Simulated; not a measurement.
# Ge2TmCr2, r2SCAN with spin-orbit coupling: a self-consistent calculation at fixed positions

Program: an electronic-structure code (development build), plane waves with its own PAW datasets. The cell is a known structure type with other elements put in, at an estimated volume. It was generated, and needn't be a real material.

## Input

Lengths are in Å, energies in eV and positions fractional. Keys for the starting density, mixing and convergence are left out.

```yaml
crystal:
  lattice:
    - [0.0, 3.967102, 0.0]
    - [3.967102, 0.0, 0.0]
    - [1.983551, 1.983551, -5.258245]
  atoms:
    - { symbol: Ge, position: [0.375, 0.375, 0.25] }
    - { symbol: Ge, position: [0.625, 0.625, 0.75] }
    - { symbol: Tm, position: [0.0, 0.0, 0.0], spin: 2, spin_axis: [0.33283, 0.33283, -0.8823] }
    - { symbol: Cr, position: [0.75, 0.25, 0.5], spin: -3, spin_axis: [0.33283, 0.33283, -0.8823] }
    - { symbol: Cr, position: [0.25, 0.75, 0.5], spin: 3, spin_axis: [0.33283, 0.33283, -0.8823] }
kpoints:
  mp_grid: { grid: [5, 5, 4], shift: [0.0, 0.0, 0.5] }
magnetization:
  noncollinear: true
  spin_orbit: true
scf:
  occupations: { method: fermi_dirac }
hamiltonian:
  pseudopotentials: { kind: paw_fr }
  xc: r2scan
basis:
  ecutwfc: 500
```

## Result

- Free energy: -28265.1458 eV per cell, -5653.0292 eV per atom (its zero depends on the PAW datasets)
- Energy extrapolated to zero smearing: -28265.0632 eV per cell
- Valence electrons: 79
- k-points at the start of the run: 60
- Spin: spinor wavefunctions
- Total spin moment of the cell: about (-0.1, -0.1, 0.2) μB

Electrons near each atom are the smooth valence density's integral over a sphere (radii in Å: Ge 1.40, Tm 1.40, Cr 1.40). The spheres may overlap, only waves up to 11 Å⁻¹ are summed, and the values aren't ionic charges. The spin moments are the program's own, under a smooth weight round each atom that overlaps its neighbours', so an atom can show some of a neighbour's spin and they needn't add up to the total.

| Atom | Electrons | Spin moment (x, y, z), μB |
|---|---|---|
| Ge 1 | 13.52 | 0.00, 0.00, 0.00 |
| Ge 2 | 13.52 | 0.00, 0.00, 0.00 |
| Tm 3 | 20.78 | -0.06, -0.06, 0.20 |
| Cr 4 | 13.63 | -0.84, -0.84, 2.23 |
| Cr 5 | 13.63 | 0.84, 0.84, -2.24 |

Long-wave Fourier components of the smooth valence density, as its integral over the cell times exp(-iG·r), in electrons:

| h k l | d, Å | Re | Im |
|---|---|---|---|
| 0 0 1 | 5.258 | -4.49 | 0.00 |
| 0 1 0 | 3.712 | 2.18 | 0.00 |
| 0 1 1 | 3.712 | 2.18 | 0.00 |
| 1 0 0 | 3.712 | 2.18 | 0.00 |
| 1 0 1 | 3.712 | 2.18 | 0.00 |
| 1 1 1 | 2.805 | 15.8 | 0.00 |
| 1 -1 0 | 2.805 | 15.8 | 0.00 |
| 0 0 2 | 2.629 | 13.4 | 0.00 |
| 0 1 2 | 2.627 | 27.1 | 0.00 |
| 0 1 -1 | 2.627 | 27.1 | 0.00 |
| 1 0 2 | 2.627 | 27.1 | 0.00 |
| 1 0 -1 | 2.627 | 27.1 | 0.00 |
| 1 1 0 | 2.475 | 30.0 | 0.00 |
| 1 1 2 | 2.475 | 30.0 | 0.00 |

This state isn't known to be the ground state. An open f shell has many self-consistent states, and a run often ends in a higher one.
